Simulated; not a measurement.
# Al2P2Sn, r2SCAN: a self-consistent calculation at fixed positions

Program: an electronic-structure code (development build), plane waves with its own PAW datasets. The cell is a crystal's, with a point defect. It was generated, and needn't be a real material.

## Input

Lengths are in Å, energies in eV and positions fractional. Keys for the starting density, mixing and convergence are left out.

```yaml
crystal:
  lattice:
    - [-2.995698, 0.024461, 3.014301]
    - [2.940476, -0.105309, 2.959079]
    - [-0.12977, 5.821997, -0.080848]
  atoms:
    - { symbol: Al, position: [0.998093, 0.983022, 0.999473] }
    - { symbol: Al, position: [0.497843, 0.509543, 0.486637] }
    - { symbol: P, position: [0.013445, 0.472444, 0.247073] }
    - { symbol: P, position: [0.497947, 0.995097, 0.750256] }
    - { symbol: Sn, position: [0.97305, 0.150928, 0.556219] }
kpoints:
  mp_grid: { grid: [4, 4, 3], shift: [0.5, 0.0, 0.0] }
magnetization:
  spin_polarized: false
scf:
  occupations: { method: fermi_dirac, width: 0.143 }
  lower_state_search: "off"
hamiltonian:
  pseudopotentials: { kind: paw }
  xc: r2scan
basis:
  ecutwfc: 500
```

## Result

- Free energy: -8635.0302 eV per cell, -1727.0060 eV per atom (its zero depends on the PAW datasets)
- Energy extrapolated to zero smearing: -8634.9582 eV per cell
- Valence electrons: 30
- k-points at the start of the run: 24
- Spin: not polarised

Electrons near each atom are the smooth valence density's integral over a sphere (radii in Å: Al 1.40, P 1.39, Sn 1.40). The spheres may overlap, only waves up to 11 Å⁻¹ are summed, and the values aren't ionic charges.

| Atom | Electrons |
|---|---|
| Al 1 | 2.07 |
| Al 2 | 2.16 |
| P 3 | 4.75 |
| P 4 | 4.71 |
| Sn 5 | 12.74 |

Long-wave Fourier components of the smooth valence density, as its integral over the cell times exp(-iG·r), in electrons:

| h k l | d, Å | Re | Im |
|---|---|---|---|
| 0 0 1 | 5.816 | -10.9 | 4.01 |
| 1 0 0 | 4.249 | 10.3 | 1.44 |
| 0 1 0 | 4.168 | 5.99 | -8.55 |
| 0 1 -1 | 3.472 | -5.58 | 0.46 |
| 1 0 1 | 3.451 | -7.57 | -2.93 |
| 1 0 -1 | 3.412 | -6.13 | -0.02 |
| 0 1 1 | 3.309 | -1.52 | 12.9 |
| 1 1 0 | 2.985 | 3.17 | -5.92 |
| 1 -1 0 | 2.966 | 0.98 | 7.71 |
| 0 0 2 | 2.908 | 3.51 | -5.16 |
| 1 -1 1 | 2.691 | -4.98 | -5.14 |
| 1 1 -1 | 2.687 | -6.64 | 3.04 |
| 1 1 1 | 2.626 | -3.12 | 6.52 |
| 1 -1 -1 | 2.596 | -0.98 | -7.04 |

This state isn't known to be the ground state.
